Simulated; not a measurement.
# Pt2CrK, PBE: a self-consistent calculation at fixed positions

Program: an electronic-structure code (development build), plane waves with its own PAW datasets. The cell is a known structure type with other elements put in, at an estimated volume. It was generated, and needn't be a real material.

## Input

Lengths are in Å, energies in eV and positions fractional. Keys for the starting density, mixing and convergence are left out.

```yaml
crystal:
  lattice:
    - [0.0, 3.560319, 0.0]
    - [3.083621, -1.78016, 0.0]
    - [-1.026397, 1.78016, -6.923758]
  atoms:
    - { symbol: Pt, position: [0.77273, 0.72715, 0.18169] }
    - { symbol: Pt, position: [0.22727, 0.27285, 0.81831] }
    - { symbol: Cr, position: [0.5, 0.0, 0.0] }
    - { symbol: K, position: [0.0, 0.5, 0.5] }
kpoints:
  mp_grid: { grid: [6, 6, 3], shift: [0.0, 0.0, 0.0] }
magnetization:
  spin_polarized: false
scf:
  occupations: { method: gaussian, width: 0.032 }
  lower_state_search: "off"
hamiltonian:
  pseudopotentials: { kind: paw }
  xc: pbe
basis:
  ecutwfc: 420
```

## Result

- Free energy: -29959.6353 eV per cell, -7489.9088 eV per atom (its zero depends on the PAW datasets)
- Energy extrapolated to zero smearing: -29959.6328 eV per cell
- Valence electrons: 59
- k-points at the start of the run: 56
- Spin: not polarised

Electrons near each atom are the smooth valence density's integral over a sphere (radii in Å: Pt 1.40, Cr 1.40, K 1.40). The spheres may overlap, only waves up to 11 Å⁻¹ are summed, and the values aren't ionic charges.

| Atom | Electrons |
|---|---|
| Pt 1 | 17.10 |
| Pt 2 | 17.10 |
| Cr 3 | 14.02 |
| K 4 | 8.02 |

Long-wave Fourier components of the smooth valence density, as its integral over the cell times exp(-iG·r), in electrons:

| h k l | d, Å | Re | Im |
|---|---|---|---|
| 0 0 1 | 6.924 | 18.6 | 0.00 |
| 0 0 2 | 3.462 | -0.17 | 0.00 |
| 0 1 0 | 3.050 | 1.20 | 0.00 |
| 1 0 0 | 3.050 | -1.22 | 0.00 |
| 1 -1 1 | 3.050 | -1.22 | 0.00 |
| 1 0 1 | 2.956 | 6.34 | 0.00 |
| 1 -1 0 | 2.956 | 6.34 | 0.00 |
| 0 1 -1 | 2.956 | -6.34 | 0.00 |
| 0 1 1 | 2.652 | 29.0 | 0.00 |
| 1 0 -1 | 2.651 | -29.0 | 0.00 |
| 1 -1 2 | 2.651 | -29.0 | 0.00 |
| 1 0 2 | 2.476 | 7.64 | 0.00 |
| 1 -1 -1 | 2.476 | 7.64 | 0.00 |
| 0 1 -2 | 2.476 | -7.63 | 0.00 |

This state isn't known to be the ground state.
